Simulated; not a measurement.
# Ba2Pd2Na2H5Ag, a composed functional: a self-consistent calculation at fixed positions

Program: an electronic-structure code (development build), plane waves with its own PAW datasets. The cell is a crystal's, with a point defect. It was generated, and needn't be a real material.

## Input

Lengths are in Å, energies in eV and positions fractional. Keys for the starting density, mixing and convergence are left out.

```yaml
crystal:
  lattice:
    - [3.08547, 5.321233, 0.056048]
    - [-3.109356, 5.335024, 0.035763]
    - [0.020329, 0.053121, 6.19158]
  atoms:
    - { symbol: Ba, position: [0.678266, 0.644386, 0.24101] }
    - { symbol: Ba, position: [0.324473, 0.328999, 0.750318] }
    - { symbol: Pd, position: [0.343008, 0.344329, 0.253466] }
    - { symbol: Pd, position: [0.670183, 0.662648, 0.74696] }
    - { symbol: Na, position: [0.996276, 0.026119, 0.010256] }
    - { symbol: Na, position: [0.985494, 0.006035, 0.494796] }
    - { symbol: H, position: [0.154829, 0.16965, 0.240688] }
    - { symbol: H, position: [0.839226, 0.305128, 0.758716] }
    - { symbol: H, position: [0.689554, 0.165272, 0.266463] }
    - { symbol: H, position: [0.848708, 0.829043, 0.726963] }
    - { symbol: H, position: [0.151992, 0.673374, 0.256257] }
    - { symbol: Ag, position: [0.324819, 0.841576, 0.735124] }
kpoints:
  mp_grid: { grid: [4, 4, 3], shift: [0.5, 0.5, 0.0] }
magnetization:
  spin_polarized: false
scf:
  occupations: { method: gaussian, width: 0.122 }
  lower_state_search: "off"
hamiltonian:
  pseudopotentials: { kind: paw }
  xc: { exchange: r2scan, correlation: pbe }
basis:
  ecutwfc: 500
```

## Result

- Free energy: -36555.6816 eV per cell, -3046.3068 eV per atom (its zero depends on the PAW datasets)
- Energy extrapolated to zero smearing: -36555.6816 eV per cell
- Valence electrons: 98
- k-points at the start of the run: 24
- Spin: not polarised

Electrons near each atom are the smooth valence density's integral over a sphere (radii in Å: Ba 1.40, Pd 1.40, Na 1.40, H 0.66, Ag 1.40). The spheres may overlap, only waves up to 11 Å⁻¹ are summed, and the values aren't ionic charges.

| Atom | Electrons |
|---|---|
| Ba 1 | 7.35 |
| Ba 2 | 7.39 |
| Pd 3 | 17.35 |
| Pd 4 | 18.78 |
| Na 5 | 8.46 |
| Na 6 | 8.51 |
| H 7 | 0.62 |
| H 8 | 0.62 |
| H 9 | 0.64 |
| H 10 | 0.63 |
| H 11 | 0.64 |
| Ag 12 | 19.72 |

Long-wave Fourier components of the smooth valence density, as its integral over the cell times exp(-iG·r), in electrons:

| h k l | d, Å | Re | Im |
|---|---|---|---|
| 0 0 1 | 6.191 | -2.02 | 15.3 |
| 0 1 0 | 5.366 | 1.11 | 11.2 |
| 1 0 0 | 5.345 | -12.0 | -12.4 |
| 1 1 0 | 5.327 | 4.28 | -13.8 |
| 1 0 1 | 4.075 | -2.60 | -5.40 |
| 1 1 1 | 4.073 | 29.2 | 3.31 |
| 0 1 1 | 4.061 | -29.2 | 6.38 |
| 0 1 -1 | 4.049 | 27.5 | -10.4 |
| 1 0 -1 | 4.017 | 4.27 | 7.08 |
| 1 1 -1 | 4.004 | -30.4 | -4.97 |
| 1 -1 0 | 3.097 | 30.7 | -0.24 |
| 0 0 2 | 3.095 | -34.3 | -3.15 |
| 1 2 0 | 3.087 | 54.4 | -3.86 |
| 2 1 0 | 3.075 | 30.4 | -2.17 |

This state isn't known to be the ground state.
